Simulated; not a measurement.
# S8Be5Tl, PBE: a self-consistent calculation at fixed positions

Program: an electronic-structure code (development build), plane waves with its own PAW datasets. The cell is a known structure type with other elements put in, then strained and with its atoms displaced. It was generated, and needn't be a real material.

## Input

Lengths are in Å, energies in eV and positions fractional. Keys for the starting density, mixing and convergence are left out.

```yaml
crystal:
  lattice:
    - [0.001776, 3.273717, -0.000951]
    - [8.505989, -1.632238, 0.015412]
    - [2.050734, 0.003409, -7.867166]
  atoms:
    - { symbol: S, position: [0.912778, 0.855363, 0.640278] }
    - { symbol: S, position: [0.079078, 0.117764, 0.358923] }
    - { symbol: Be, position: [0.78382, 0.560249, 0.827881] }
    - { symbol: Be, position: [0.216031, 0.419623, 0.169219] }
    - { symbol: S, position: [0.71476, 0.333695, 0.003246] }
    - { symbol: S, position: [0.313323, 0.658626, 0.004015] }
    - { symbol: Be, position: [0.133965, 0.318532, 0.51869] }
    - { symbol: Be, position: [0.823413, 0.718245, 0.491276] }
    - { symbol: S, position: [0.580671, 0.175695, 0.667462] }
    - { symbol: S, position: [0.412048, 0.845017, 0.314885] }
    - { symbol: S, position: [0.268282, 0.527964, 0.651217] }
    - { symbol: S, position: [0.777104, 0.467617, 0.34579] }
    - { symbol: Be, position: [0.447395, 0.998831, 0.50015] }
    - { symbol: Tl, position: [0.059209, 0.002477, 0.985228] }
kpoints:
  mp_grid: { grid: [6, 3, 3], shift: [0.5, 0.0, 0.0] }
magnetization:
  spin_polarized: false
scf:
  occupations: { method: fermi_dirac }
  lower_state_search: "off"
hamiltonian:
  pseudopotentials: { kind: paw }
  xc: pbe
basis:
  ecutwfc: 420
```

## Result

- Free energy: -19126.7517 eV per cell, -1366.1965 eV per atom (its zero depends on the PAW datasets)
- Energy extrapolated to zero smearing: -19126.5814 eV per cell
- Valence electrons: 71
- k-points at the start of the run: 27
- Spin: not polarised

Electrons near each atom are the smooth valence density's integral over a sphere (radii in Å: S 1.32, Be 1.31, Tl 1.40). The spheres may overlap, only waves up to 11 Å⁻¹ are summed, and the values aren't ionic charges.

| Atom | Electrons |
|---|---|
| S 1 | 5.49 |
| S 2 | 5.35 |
| Be 3 | 2.02 |
| Be 4 | 2.02 |
| S 5 | 5.25 |
| S 6 | 5.17 |
| Be 7 | 2.13 |
| Be 8 | 2.34 |
| S 9 | 5.29 |
| S 10 | 5.25 |
| S 11 | 5.36 |
| S 12 | 5.33 |
| Be 13 | 2.71 |
| Tl 14 | 11.17 |

Long-wave Fourier components of the smooth valence density, as its integral over the cell times exp(-iG·r), in electrons:

| h k l | d, Å | Re | Im |
|---|---|---|---|
| 0 1 0 | 8.236 | 5.92 | -0.26 |
| 0 0 1 | 7.871 | 1.29 | 0.64 |
| 0 1 1 | 6.572 | 2.64 | -0.34 |
| 0 1 -1 | 5.089 | 3.14 | -0.21 |
| 0 2 0 | 4.118 | 9.00 | 0.73 |
| 0 2 1 | 4.094 | 8.14 | -1.27 |
| 0 1 2 | 3.957 | 5.92 | 1.91 |
| 0 0 2 | 3.935 | 9.36 | 0.50 |
| 0 2 -1 | 3.323 | 1.35 | -0.05 |
| 0 2 2 | 3.286 | 4.27 | 2.45 |
| 0 1 -2 | 3.248 | 3.90 | -2.43 |
| 1 0 0 | 3.212 | 5.63 | -2.61 |
| 1 -1 0 | 3.210 | 2.71 | -2.80 |
| 1 0 1 | 3.026 | 3.29 | -2.33 |

This state isn't known to be the ground state.
